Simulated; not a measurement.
# W2C2O6, PBEsol with spin-orbit coupling: a self-consistent calculation at fixed positions

Program: an electronic-structure code (development build), plane waves with its own PAW datasets. The cell is a known structure type with other elements put in, at an estimated volume. It was generated, and needn't be a real material.

## Input

Lengths are in Å, energies in eV and positions fractional. Keys for the starting density, mixing and convergence are left out.

```yaml
crystal:
  lattice:
    - [2.349244, 4.069008, 0.0]
    - [-2.349244, 4.069008, 0.0]
    - [0.0, -2.712669, 5.186632]
  atoms:
    - { symbol: W, position: [0.0, 0.0, 0.0] }
    - { symbol: W, position: [0.5, 0.5, 0.5] }
    - { symbol: C, position: [0.25, 0.25, 0.75] }
    - { symbol: C, position: [0.75, 0.75, 0.25] }
    - { symbol: O, position: [0.51, 0.99, 0.75] }
    - { symbol: O, position: [0.25, 0.51, 0.75] }
    - { symbol: O, position: [0.99, 0.25, 0.75] }
    - { symbol: O, position: [0.49, 0.01, 0.25] }
    - { symbol: O, position: [0.75, 0.49, 0.25] }
    - { symbol: O, position: [0.01, 0.75, 0.25] }
kpoints:
  mp_grid: { grid: [5, 5, 4], shift: [0.0, 0.0, 0.0] }
magnetization:
  noncollinear: true
  spin_orbit: true
scf:
  occupations: { method: gaussian, width: 0.144 }
hamiltonian:
  pseudopotentials: { kind: paw_fr }
  xc: pbesol
basis:
  ecutwfc: 420
```

## Result

- Free energy: -24409.0598 eV per cell, -2440.9060 eV per atom (its zero depends on the PAW datasets)
- Energy extrapolated to zero smearing: -24409.0149 eV per cell
- Valence electrons: 72
- k-points at the start of the run: 33
- Spin: spinor wavefunctions, with every site's spin moment under 0.01 μB

Electrons near each atom are the smooth valence density's integral over a sphere (radii in Å: W 1.40, C 1.06, O 0.95). The spheres may overlap, only waves up to 11 Å⁻¹ are summed, and the values aren't ionic charges.

| Atom | Electrons |
|---|---|
| W 1 | 12.45 |
| W 2 | 12.45 |
| C 3 | 6.84 |
| C 4 | 6.84 |
| O 5 | 6.10 |
| O 6 | 6.10 |
| O 7 | 6.10 |
| O 8 | 6.10 |
| O 9 | 6.10 |
| O 10 | 6.10 |

Long-wave Fourier components of the smooth valence density, as its integral over the cell times exp(-iG·r), in electrons:

| h k l | d, Å | Re | Im |
|---|---|---|---|
| 1 0 -1 | 3.606 | 4.20 | 0.00 |
| 0 1 -1 | 3.606 | 4.20 | 0.00 |
| 1 1 0 | 3.606 | 4.20 | 0.00 |
| 0 1 1 | 2.812 | 24.9 | 0.00 |
| 1 0 1 | 2.812 | 24.9 | 0.00 |
| 1 1 -2 | 2.812 | 24.9 | 0.00 |
| 0 0 2 | 2.593 | -14.8 | 0.00 |
| 2 1 -1 | 2.349 | 5.44 | 0.00 |
| 1 2 -1 | 2.349 | 5.44 | 0.00 |
| 1 -1 0 | 2.349 | 5.44 | 0.00 |
| 2 1 -2 | 2.140 | -13.9 | 0.00 |
| 1 2 -2 | 2.140 | 13.9 | 0.00 |
| 1 -1 1 | 2.140 | -13.9 | 0.00 |
| 1 -1 -1 | 2.140 | 13.9 | 0.00 |

A later search on this cell and these settings reached a lower state, so the state above isn't the ground state.
